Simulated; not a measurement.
# B4Ir6Er2, PBE: a self-consistent calculation at fixed positions

Program: an electronic-structure code (development build), plane waves with its own PAW datasets. The cell is strained, with displaced atoms. It was generated, and needn't be a real material.

## Input

Lengths are in Å, energies in eV and positions fractional. Keys for the starting density, mixing and convergence are left out.

```yaml
crystal:
  lattice:
    - [5.387766, -0.155863, 0.055579]
    - [-2.525925, -4.490126, -3.14111]
    - [0.065657, -0.013368, -6.212081]
  atoms:
    - { symbol: B, position: [0.673133, 0.335222, 0.329587] }
    - { symbol: B, position: [0.658729, 0.335564, 0.83997] }
    - { symbol: B, position: [0.317872, 0.670082, 0.16242] }
    - { symbol: B, position: [0.353358, 0.669358, 0.670456] }
    - { symbol: Ir, position: [0.00321, 0.504611, 0.999898] }
    - { symbol: Ir, position: [0.006882, 0.51352, 0.480384] }
    - { symbol: Ir, position: [0.49523, 0.500602, 0.004137] }
    - { symbol: Ir, position: [0.504319, 0.502386, 0.515151] }
    - { symbol: Ir, position: [0.514365, 0.008503, 0.246572] }
    - { symbol: Ir, position: [0.494992, 0.995838, 0.75164] }
    - { symbol: Er, position: [0.013637, 0.002902, 0.982402] }
    - { symbol: Er, position: [0.000862, 0.010355, 0.490797] }
kpoints:
  mp_grid: { grid: [4, 4, 4], shift: [0.5, 0.0, 0.0] }
magnetization:
  spin_polarized: false
scf:
  occupations: { method: fermi_dirac }
  lower_state_search: "off"
hamiltonian:
  pseudopotentials: { kind: paw }
  xc: pbe
basis:
  ecutwfc: 420
```

## Result

- Free energy: -96413.6537 eV per cell, -8034.4711 eV per atom (its zero depends on the PAW datasets)
- Energy extrapolated to zero smearing: -96413.0507 eV per cell
- Valence electrons: 158
- k-points at the start of the run: 32
- Spin: not polarised

Electrons near each atom are the smooth valence density's integral over a sphere (radii in Å: B 1.15, Ir 1.40, Er 1.40). The spheres may overlap, only waves up to 11 Å⁻¹ are summed, and the values aren't ionic charges.

| Atom | Electrons |
|---|---|
| B 1 | 3.31 |
| B 2 | 3.33 |
| B 3 | 3.37 |
| B 4 | 3.39 |
| Ir 5 | 16.46 |
| Ir 6 | 16.37 |
| Ir 7 | 16.62 |
| Ir 8 | 16.55 |
| Ir 9 | 16.54 |
| Ir 10 | 16.55 |
| Er 11 | 20.16 |
| Er 12 | 20.15 |

Long-wave Fourier components of the smooth valence density, as its integral over the cell times exp(-iG·r), in electrons:

| h k l | d, Å | Re | Im |
|---|---|---|---|
| 0 1 1 | 5.143 | -1.06 | 1.66 |
| 0 0 1 | 5.123 | 0.76 | 0.22 |
| 1 0 0 | 4.757 | 4.84 | -1.73 |
| 0 1 0 | 4.556 | 5.07 | -0.02 |
| 1 -1 0 | 4.519 | 5.08 | -0.17 |
| 1 0 1 | 4.068 | 1.09 | -3.94 |
| 1 -1 -1 | 4.067 | -1.22 | -5.15 |
| 1 1 1 | 3.107 | 2.22 | 2.31 |
| 0 1 2 | 3.106 | -26.1 | 4.99 |
| 1 0 -1 | 3.099 | -1.71 | -0.01 |
| 1 -2 -1 | 2.973 | -0.16 | -2.33 |
| 1 -1 1 | 2.966 | -0.19 | 1.83 |
| 0 2 1 | 2.733 | -1.13 | 2.79 |
| 0 1 -1 | 2.724 | 0.81 | -1.17 |

This state isn't known to be the ground state.
